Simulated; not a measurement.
# Pb, a composed functional: a self-consistent calculation at fixed positions

Program: an electronic-structure code (development build), plane waves with its own PAW datasets. The cell matches entry 2300256 of the Crystallography Open Database, at 1.010 times its volume per atom.

## Input

Lengths are in Å, energies in eV and positions fractional. Keys for the starting density, mixing and convergence are left out.

```yaml
crystal:
  lattice:
    - [0.0, 2.46368335, 2.46368335]
    - [2.46370341, 0.0, 2.46368335]
    - [2.46370341, 2.46368335, 0.0]
  atoms:
    - { symbol: Pb, position: [0.0, 0.0, 0.0] }
kpoints:
  mp_grid: { grid: [6, 6, 6], shift: [0.0, 0.0, 0.0] }
magnetization:
  spin_polarized: false
scf:
  occupations: { method: fermi_dirac, width: 0.0523 }
  lower_state_search: "off"
hamiltonian:
  pseudopotentials: { kind: paw }
  xc: { exchange: { pbe: 0.61, rpbe: 0.39 }, correlation: lda }
basis:
  ecutwfc: 420
```

## Result

- Free energy: -12009.1771 eV per cell, -12009.1771 eV per atom (its zero depends on the PAW datasets)
- Energy extrapolated to zero smearing: -12009.1722 eV per cell
- Valence electrons: 14
- k-points at the start of the run: 30
- Spin: not polarised

Electrons near each atom are the smooth valence density's integral over a sphere (radii in Å: Pb 1.40). The spheres may overlap, only waves up to 11 Å⁻¹ are summed, and the values aren't ionic charges.

| Atom | Electrons |
|---|---|
| Pb 1 | 12.03 |

Long-wave Fourier components of the smooth valence density, as its integral over the cell times exp(-iG·r), in electrons:

| h k l | d, Å | Re | Im |
|---|---|---|---|
| 0 0 1 | 2.845 | 7.08 | 0.00 |
| 0 1 0 | 2.845 | 7.08 | 0.00 |
| 1 0 0 | 2.845 | 7.08 | 0.00 |
| 1 1 1 | 2.845 | 7.08 | 0.00 |
| 0 1 1 | 2.464 | 5.88 | 0.00 |
| 1 0 1 | 2.464 | 5.88 | 0.00 |
| 1 1 0 | 2.464 | 5.88 | 0.00 |
| 1 0 -1 | 1.742 | 3.25 | 0.00 |
| 1 1 2 | 1.742 | 3.25 | 0.00 |
| 1 2 1 | 1.742 | 3.25 | 0.00 |
| 1 -1 0 | 1.742 | 3.25 | 0.00 |
| 0 1 -1 | 1.742 | 3.25 | 0.00 |
| 2 1 1 | 1.742 | 3.25 | 0.00 |
| 0 1 2 | 1.486 | 2.18 | 0.00 |

This state isn't known to be the ground state.
